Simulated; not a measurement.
# LuOCl, r2SCAN: a self-consistent calculation at fixed positions

Program: an electronic-structure code (development build), plane waves with its own PAW datasets. The system is an isolated atom, molecule or cluster in a periodic box.

## Input

Lengths are in Å, energies in eV and positions fractional. Keys for the starting density, mixing and convergence are left out.

```yaml
crystal:
  lattice:
    - [11.981921, 0.0, 0.0]
    - [0.0, 9.314151, 0.0]
    - [0.0, 0.0, 12.3875]
  atoms:
    - { symbol: Lu, position: [0.525164008, 0.508463867, 0.46824956], spin: 0.3333 }
    - { symbol: O, position: [0.637552183, 0.485822605, 0.344371356], spin: 0.3333 }
    - { symbol: Cl, position: [0.362447817, 0.514177395, 0.655628644], spin: 0.3333 }
kpoints:
  mp_grid: { grid: [1, 1, 1], shift: [0.0, 0.0, 0.0] }
magnetization:
  spin_polarized: true
scf:
  occupations: { method: fermi_dirac, width: 0.0177 }
hamiltonian:
  pseudopotentials: { kind: paw }
  xc: r2scan
basis:
  ecutwfc: 500
total_charge: -1
```

## Result

- Free energy: -16397.9122 eV per cell, -5465.9707 eV per atom (its zero depends on the PAW datasets)
- Energy extrapolated to zero smearing: -16397.9122 eV per cell
- Valence electrons: 39
- k-points at the start of the run: 1
- Spin: collinear
- Total spin moment of the cell: about 1.0 μB

Electrons near each atom are the smooth valence density's integral over a sphere (radii in Å: Lu 1.40, O 0.95, Cl 1.28). The spheres may overlap, only waves up to 11 Å⁻¹ are summed, and the values aren't ionic charges. The spin moments are the program's own, from other spheres that don't overlap.

| Atom | Electrons | Spin moment, μB |
|---|---|---|
| Lu 1 | 22.83 | 0.06 |
| O 2 | 5.52 | -0.03 |
| Cl 3 | 6.16 | 0.02 |

Long-wave Fourier components of the smooth valence density, as its integral over the cell times exp(-iG·r), in electrons:

| h k l | d, Å | Re | Im |
|---|---|---|---|
| 0 0 1 | 12.387 | -31.1 | -4.23 |
| 1 0 0 | 11.982 | -32.5 | 3.30 |
| 0 1 0 | 9.314 | -36.7 | 1.30 |
| 1 0 1 | 8.612 | 36.4 | 0.92 |
| 1 0 -1 | 8.612 | 17.9 | -7.68 |
| 0 1 1 | 7.444 | 28.7 | 3.02 |
| 0 1 -1 | 7.444 | 30.2 | -5.45 |
| 1 1 0 | 7.354 | 31.4 | -4.55 |
| 1 -1 0 | 7.354 | 30.1 | -2.11 |
| 1 1 1 | 6.323 | -34.4 | 0.30 |
| 1 1 -1 | 6.323 | -17.9 | 8.68 |
| 1 -1 1 | 6.323 | -34.5 | -2.10 |
| 1 -1 -1 | 6.323 | -16.6 | 6.45 |
| 0 0 2 | 6.194 | 15.5 | 8.42 |

This state isn't known to be the ground state.
